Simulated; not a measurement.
# CuRhP2F7, PBEsol: a self-consistent calculation at fixed positions

Program: an electronic-structure code (development build), plane waves with its own PAW datasets. The cell is a known structure type with other elements put in, at an estimated volume, with no exact symmetry. It was generated, and needn't be a real material.

## Input

Lengths are in Å, energies in eV and positions fractional. Keys for the starting density, mixing and convergence are left out.

```yaml
crystal:
  lattice:
    - [1.81272756, -4.40502429, 0.0]
    - [2.7692356, 2.20281438, 4.38014624]
    - [-2.74488709, -2.20220991, 4.38014624]
  atoms:
    - { symbol: Cu, position: [0.7229, 0.9193, 0.5309], spin: 1.0 }
    - { symbol: Rh, position: [0.7262, 0.2909, 0.905], spin: 1.0 }
    - { symbol: P, position: [0.312, 0.403, 0.425] }
    - { symbol: P, position: [0.134, 0.809, 0.019] }
    - { symbol: F, position: [0.005, 0.249, 0.598] }
    - { symbol: F, position: [0.481, 0.265, 0.261] }
    - { symbol: F, position: [0.507, 0.54, 0.583] }
    - { symbol: F, position: [0.222, 0.533, 0.15] }
    - { symbol: F, position: [0.447, 0.995, 0.846] }
    - { symbol: F, position: [0.963, 0.659, 0.87] }
    - { symbol: F, position: [0.94, 0.973, 0.145] }
kpoints:
  mp_grid: { grid: [4, 4, 4], shift: [0.0, 0.0, 0.0] }
magnetization:
  spin_polarized: true
scf:
  occupations: { method: tetrahedron }
hamiltonian:
  pseudopotentials: { kind: paw }
  xc: pbesol
basis:
  ecutwfc: 420
```

## Result

- Free energy: -19994.9017 eV per cell, -1817.7183 eV per atom (its zero depends on the PAW datasets)
- Valence electrons: 95
- k-points at the start of the run: 36
- Spin: collinear
- Total spin moment of the cell: about 1.0 μB

Electrons near each atom are the smooth valence density's integral over a sphere (radii in Å: Cu 1.40, Rh 1.40, P 1.39, F 0.96). The spheres may overlap, only waves up to 11 Å⁻¹ are summed, and the values aren't ionic charges. The spin moments are the program's own, from other spheres that don't overlap.

| Atom | Electrons | Spin moment, μB |
|---|---|---|
| Cu 1 | 18.25 | -0.01 |
| Rh 2 | 16.37 | 0.76 |
| P 3 | 8.78 | 0.01 |
| P 4 | 8.39 | 0.01 |
| F 5 | 6.85 | 0.01 |
| F 6 | 6.89 | 0.00 |
| F 7 | 6.80 | 0.02 |
| F 8 | 6.89 | 0.02 |
| F 9 | 6.81 | 0.01 |
| F 10 | 6.87 | 0.01 |
| F 11 | 6.81 | 0.02 |

Long-wave Fourier components of the smooth valence density, as its integral over the cell times exp(-iG·r), in electrons:

| h k l | d, Å | Re | Im |
|---|---|---|---|
| 0 1 0 | 5.366 | 6.06 | -7.66 |
| 0 0 1 | 5.353 | -0.06 | 9.75 |
| 1 0 0 | 4.573 | -3.21 | 20.0 |
| 0 1 1 | 4.380 | -7.24 | -3.64 |
| 1 -1 0 | 3.936 | -2.38 | 9.98 |
| 1 0 1 | 3.935 | -5.64 | -7.80 |
| 0 1 -1 | 3.388 | -7.23 | -7.41 |
| 1 -1 1 | 3.181 | -21.5 | -37.8 |
| 1 1 1 | 3.166 | 27.7 | -5.35 |
| 1 -1 -1 | 3.161 | -23.6 | -13.8 |
| 1 1 0 | 3.154 | 4.03 | 21.4 |
| 1 0 -1 | 3.149 | 20.9 | -6.47 |
| 0 2 1 | 2.684 | -7.41 | -12.7 |
| 0 2 0 | 2.683 | 5.07 | 12.4 |

This state isn't known to be the ground state.
